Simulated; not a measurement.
# FeF6Rb2Na, PBE: a self-consistent calculation at fixed positions

Program: an electronic-structure code (development build), plane waves with its own PAW datasets. The cell is strained, with displaced atoms. It was generated, and needn't be a real material.

## Input

Lengths are in Å, energies in eV and positions fractional. Keys for the starting density, mixing and convergence are left out.

```yaml
crystal:
  lattice:
    - [-0.207017, 4.08262, 4.14872]
    - [4.137439, -0.05838, 4.000083]
    - [4.050526, 3.84707, 0.028533]
  atoms:
    - { symbol: Fe, position: [0.006609, 0.970323, 0.00503] }
    - { symbol: F, position: [0.748816, 0.222371, 0.232154] }
    - { symbol: F, position: [0.239818, 0.774384, 0.222237] }
    - { symbol: F, position: [0.20836, 0.752468, 0.773944] }
    - { symbol: F, position: [0.769638, 0.249456, 0.78603] }
    - { symbol: F, position: [0.231075, 0.247384, 0.793457] }
    - { symbol: F, position: [0.748986, 0.790973, 0.230608] }
    - { symbol: Rb, position: [0.255415, 0.239379, 0.256467] }
    - { symbol: Rb, position: [0.779486, 0.747734, 0.735203] }
    - { symbol: Na, position: [0.524273, 0.445465, 0.49623] }
kpoints:
  mp_grid: { grid: [4, 4, 4], shift: [0.5, 0.5, 0.0] }
magnetization:
  spin_polarized: false
scf:
  occupations: { method: fermi_dirac }
  lower_state_search: "off"
hamiltonian:
  pseudopotentials: { kind: paw }
  xc: pbe
basis:
  ecutwfc: 420
```

## Result

- Free energy: -17358.7901 eV per cell, -1735.8790 eV per atom (its zero depends on the PAW datasets)
- Energy extrapolated to zero smearing: -17358.6582 eV per cell
- Valence electrons: 85
- k-points at the start of the run: 32
- Spin: not polarised

Electrons near each atom are the smooth valence density's integral over a sphere (radii in Å: Fe 1.40, F 0.96, Rb 1.40, Na 1.40). The spheres may overlap, only waves up to 11 Å⁻¹ are summed, and the values aren't ionic charges.

| Atom | Electrons |
|---|---|
| Fe 1 | 16.86 |
| F 2 | 6.72 |
| F 3 | 6.74 |
| F 4 | 6.72 |
| F 5 | 6.74 |
| F 6 | 6.71 |
| F 7 | 6.74 |
| Rb 8 | 7.51 |
| Rb 9 | 7.52 |
| Na 10 | 8.71 |

Long-wave Fourier components of the smooth valence density, as its integral over the cell times exp(-iG·r), in electrons:

| h k l | d, Å | Re | Im |
|---|---|---|---|
| 1 0 0 | 4.940 | 10.5 | 0.73 |
| 0 1 0 | 4.705 | 10.3 | -0.35 |
| 1 1 1 | 4.623 | 9.29 | -0.26 |
| 0 0 1 | 4.572 | 11.6 | -0.88 |
| 0 1 1 | 4.188 | 20.6 | -0.51 |
| 1 1 0 | 4.056 | 20.9 | 6.09 |
| 1 0 1 | 3.984 | 21.5 | 0.98 |
| 1 -1 0 | 2.994 | 14.3 | -6.07 |
| 1 0 -1 | 2.953 | 15.6 | -5.50 |
| 2 1 1 | 2.905 | 14.7 | 5.90 |
| 1 2 1 | 2.876 | 13.9 | 4.38 |
| 1 1 2 | 2.790 | 15.0 | -0.16 |
| 0 1 -1 | 2.784 | 14.6 | 6.47 |
| 1 -1 -1 | 2.589 | 1.31 | 1.20 |

This state isn't known to be the ground state.
